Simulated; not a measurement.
# Ti4Cd4Sb6, r2SCAN: a self-consistent calculation at fixed positions

Program: an electronic-structure code (development build), plane waves with its own PAW datasets. The cell is a known structure type with other elements put in, then strained and with its atoms displaced. It was generated, and needn't be a real material.

## Input

Lengths are in Å, energies in eV and positions fractional. Keys for the starting density, mixing and convergence are left out.

```yaml
crystal:
  lattice:
    - [0.035161, 4.449131, -0.034974]
    - [8.41689, -2.158702, 0.060311]
    - [-0.98282, 2.295017, -9.934269]
  atoms:
    - { symbol: Ti, position: [0.239905, 0.86028, 0.329584] }
    - { symbol: Ti, position: [0.729441, 0.129956, 0.663966] }
    - { symbol: Ti, position: [0.477108, 0.732829, 0.937334] }
    - { symbol: Ti, position: [0.605381, 0.271905, 0.050388] }
    - { symbol: Cd, position: [0.03305, 0.777405, 0.698814] }
    - { symbol: Cd, position: [0.014799, 0.241144, 0.319567] }
    - { symbol: Cd, position: [0.37205, 0.501001, 0.678356] }
    - { symbol: Cd, position: [0.597889, 0.54137, 0.339711] }
    - { symbol: Sb, position: [0.055064, 0.045789, 0.894445] }
    - { symbol: Sb, position: [0.969031, 0.961199, 0.109121] }
    - { symbol: Sb, position: [0.177539, 0.479313, 0.201713] }
    - { symbol: Sb, position: [0.868461, 0.50317, 0.818667] }
    - { symbol: Sb, position: [0.344025, 0.205734, 0.44492] }
    - { symbol: Sb, position: [0.666556, 0.746373, 0.55515] }
kpoints:
  mp_grid: { grid: [4, 2, 2], shift: [0.5, 0.5, 0.0] }
magnetization:
  spin_polarized: false
scf:
  occupations: { method: fermi_dirac }
  lower_state_search: "off"
hamiltonian:
  pseudopotentials: { kind: paw }
  xc: r2scan
basis:
  ecutwfc: 500
```

## Result

- Free energy: -82073.9793 eV per cell, -5862.4271 eV per atom (its zero depends on the PAW datasets)
- Energy extrapolated to zero smearing: -82073.6548 eV per cell
- Valence electrons: 218
- k-points at the start of the run: 8
- Spin: not polarised

Electrons near each atom are the smooth valence density's integral over a sphere (radii in Å: Ti 1.40, Cd 1.40, Sb 1.40). The spheres may overlap, only waves up to 11 Å⁻¹ are summed, and the values aren't ionic charges.

| Atom | Electrons |
|---|---|
| Ti 1 | 10.38 |
| Ti 2 | 10.34 |
| Ti 3 | 10.45 |
| Ti 4 | 10.41 |
| Cd 5 | 19.05 |
| Cd 6 | 19.22 |
| Cd 7 | 19.05 |
| Cd 8 | 18.95 |
| Sb 9 | 13.35 |
| Sb 10 | 13.33 |
| Sb 11 | 13.41 |
| Sb 12 | 13.36 |
| Sb 13 | 13.42 |
| Sb 14 | 13.45 |

Long-wave Fourier components of the smooth valence density, as its integral over the cell times exp(-iG·r), in electrons:

| h k l | d, Å | Re | Im |
|---|---|---|---|
| 0 0 1 | 9.911 | -17.1 | 1.57 |
| 0 1 0 | 8.387 | -18.3 | 3.62 |
| 0 1 -1 | 6.764 | 43.4 | -1.70 |
| 0 1 1 | 6.093 | -15.4 | -2.34 |
| 0 0 2 | 4.955 | -31.4 | 7.81 |
| 0 1 -2 | 4.478 | 16.0 | -1.44 |
| 1 0 0 | 4.230 | 13.2 | -5.98 |
| 1 -1 1 | 4.222 | -2.40 | -8.17 |
| 1 0 1 | 4.209 | 4.98 | 5.05 |
| 0 2 0 | 4.193 | -0.08 | -8.99 |
| 1 -1 0 | 4.149 | 37.6 | 3.96 |
| 0 1 2 | 4.082 | 42.9 | -7.78 |
| 0 2 -1 | 4.017 | 12.1 | 8.32 |
| 0 2 1 | 3.723 | 33.5 | 11.4 |

This state isn't known to be the ground state.
